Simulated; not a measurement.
# Ba2CaTeO5, PBE: a self-consistent calculation at fixed positions

Program: an electronic-structure code (development build), plane waves with its own PAW datasets. The cell is a crystal's, with a point defect. It was generated, and needn't be a real material.

## Input

Lengths are in Å, energies in eV and positions fractional. Keys for the starting density, mixing and convergence are left out.

```yaml
crystal:
  lattice:
    - [-0.01891, 4.23964, 4.221878]
    - [4.189882, -0.009027, 4.211995]
    - [4.177017, 4.216891, 0.003838]
  atoms:
    - { symbol: Ba, position: [0.286539, 0.252079, 0.216323] }
    - { symbol: Ba, position: [0.730948, 0.777941, 0.73823] }
    - { symbol: Ca, position: [0.981774, 0.008729, 0.994637] }
    - { symbol: Te, position: [0.51751, 0.475237, 0.485649] }
    - { symbol: O, position: [0.72717, 0.275783, 0.284625] }
    - { symbol: O, position: [0.25382, 0.756176, 0.24771] }
    - { symbol: O, position: [0.282532, 0.735884, 0.716725] }
    - { symbol: O, position: [0.237176, 0.278861, 0.750263] }
    - { symbol: O, position: [0.703286, 0.768214, 0.266293] }
kpoints:
  mp_grid: { grid: [4, 4, 4], shift: [0.0, 0.5, 0.5] }
magnetization:
  spin_polarized: false
scf:
  occupations: { method: fermi_dirac }
  lower_state_search: "off"
hamiltonian:
  pseudopotentials: { kind: paw }
  xc: pbe
total_charge: 2
basis:
  ecutwfc: 420
```

## Result

- Free energy: -23557.6889 eV per cell, -2617.5210 eV per atom (its zero depends on the PAW datasets)
- Energy extrapolated to zero smearing: -23557.6287 eV per cell
- Valence electrons: 74
- k-points at the start of the run: 32
- Spin: not polarised

Electrons near each atom are the smooth valence density's integral over a sphere (radii in Å: Ba 1.40, Ca 1.40, Te 1.40, O 0.95). The spheres may overlap, only waves up to 11 Å⁻¹ are summed, and the values aren't ionic charges.

| Atom | Electrons |
|---|---|
| Ba 1 | 7.28 |
| Ba 2 | 7.28 |
| Ca 3 | 8.66 |
| Te 4 | 14.98 |
| O 5 | 5.87 |
| O 6 | 5.55 |
| O 7 | 5.54 |
| O 8 | 5.59 |
| O 9 | 5.60 |

Long-wave Fourier components of the smooth valence density, as its integral over the cell times exp(-iG·r), in electrons:

| h k l | d, Å | Re | Im |
|---|---|---|---|
| 1 0 0 | 4.885 | -10.1 | -3.60 |
| 0 1 0 | 4.870 | -5.06 | 3.49 |
| 1 1 1 | 4.856 | -7.36 | -6.43 |
| 0 0 1 | 4.850 | -6.57 | -6.32 |
| 1 0 1 | 4.233 | 23.4 | 0.85 |
| 1 1 0 | 4.215 | 12.8 | 1.17 |
| 0 1 1 | 4.193 | 12.9 | 0.27 |
| 2 1 1 | 2.991 | 17.1 | -1.22 |
| 1 -1 0 | 2.990 | 16.4 | 1.59 |
| 0 1 -1 | 2.982 | 16.8 | -0.61 |
| 1 0 -1 | 2.975 | 8.46 | -4.70 |
| 1 2 1 | 2.970 | 8.09 | 4.09 |
| 1 1 2 | 2.968 | 17.2 | 3.85 |
| 2 0 1 | 2.557 | -3.94 | 6.25 |

This state isn't known to be the ground state.
